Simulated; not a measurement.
# Ce2Fe4, PBE: a self-consistent calculation at fixed positions

Program: an electronic-structure code (development build), plane waves with its own PAW datasets. The cell is a known structure type with other elements put in, then strained and with its atoms displaced. It was generated, and needn't be a real material.

## Input

Lengths are in Å, energies in eV and positions fractional. Keys for the starting density, mixing and convergence are left out.

```yaml
crystal:
  lattice:
    - [0.001062, 3.706478, 3.706378]
    - [3.699098, 0.00287, 3.70457]
    - [3.699655, 3.705225, 0.002314]
  atoms:
    - { symbol: Ce, position: [0.997835, 0.008698, 0.990461] }
    - { symbol: Ce, position: [0.241549, 0.23858, 0.269293] }
    - { symbol: Fe, position: [0.603908, 0.648309, 0.646197] }
    - { symbol: Fe, position: [0.125859, 0.629711, 0.622775] }
    - { symbol: Fe, position: [0.620105, 0.629536, 0.145019] }
    - { symbol: Fe, position: [0.64388, 0.130317, 0.623022] }
kpoints:
  mp_grid: { grid: [4, 4, 4], shift: [0.0, 0.0, 0.0] }
magnetization:
  spin_polarized: false
scf:
  occupations: { method: gaussian, width: 0.0814 }
  lower_state_search: "off"
hamiltonian:
  pseudopotentials: { kind: paw }
  xc: pbe
basis:
  ecutwfc: 420
```

## Result

- Free energy: -31072.3846 eV per cell, -5178.7308 eV per atom (its zero depends on the PAW datasets)
- Energy extrapolated to zero smearing: -31072.3603 eV per cell
- Valence electrons: 88
- k-points at the start of the run: 36
- Spin: not polarised

Electrons near each atom are the smooth valence density's integral over a sphere (radii in Å: Ce 1.40, Fe 1.40). The spheres may overlap, only waves up to 11 Å⁻¹ are summed, and the values aren't ionic charges.

| Atom | Electrons |
|---|---|
| Ce 1 | 9.53 |
| Ce 2 | 9.54 |
| Fe 3 | 15.69 |
| Fe 4 | 15.69 |
| Fe 5 | 15.68 |
| Fe 6 | 15.70 |

Long-wave Fourier components of the smooth valence density, as its integral over the cell times exp(-iG·r), in electrons:

| h k l | d, Å | Re | Im |
|---|---|---|---|
| 1 1 1 | 4.278 | -13.0 | -10.2 |
| 1 0 0 | 4.276 | -11.7 | 11.2 |
| 0 0 1 | 4.274 | -12.8 | 12.0 |
| 0 1 0 | 4.273 | -9.48 | 12.9 |
| 1 0 1 | 3.704 | -0.26 | 0.91 |
| 1 1 0 | 3.704 | 2.28 | -1.20 |
| 0 1 1 | 3.699 | -1.49 | 0.69 |
| 2 1 1 | 2.621 | 6.48 | -2.91 |
| 1 1 2 | 2.618 | 7.47 | 3.99 |
| 0 1 -1 | 2.618 | 6.82 | -0.88 |
| 1 2 1 | 2.618 | 7.32 | 2.89 |
| 1 0 -1 | 2.617 | 6.46 | 0.38 |
| 1 -1 0 | 2.617 | 6.46 | 4.33 |
| 2 1 2 | 2.235 | 14.3 | -16.0 |

This state isn't known to be the ground state.
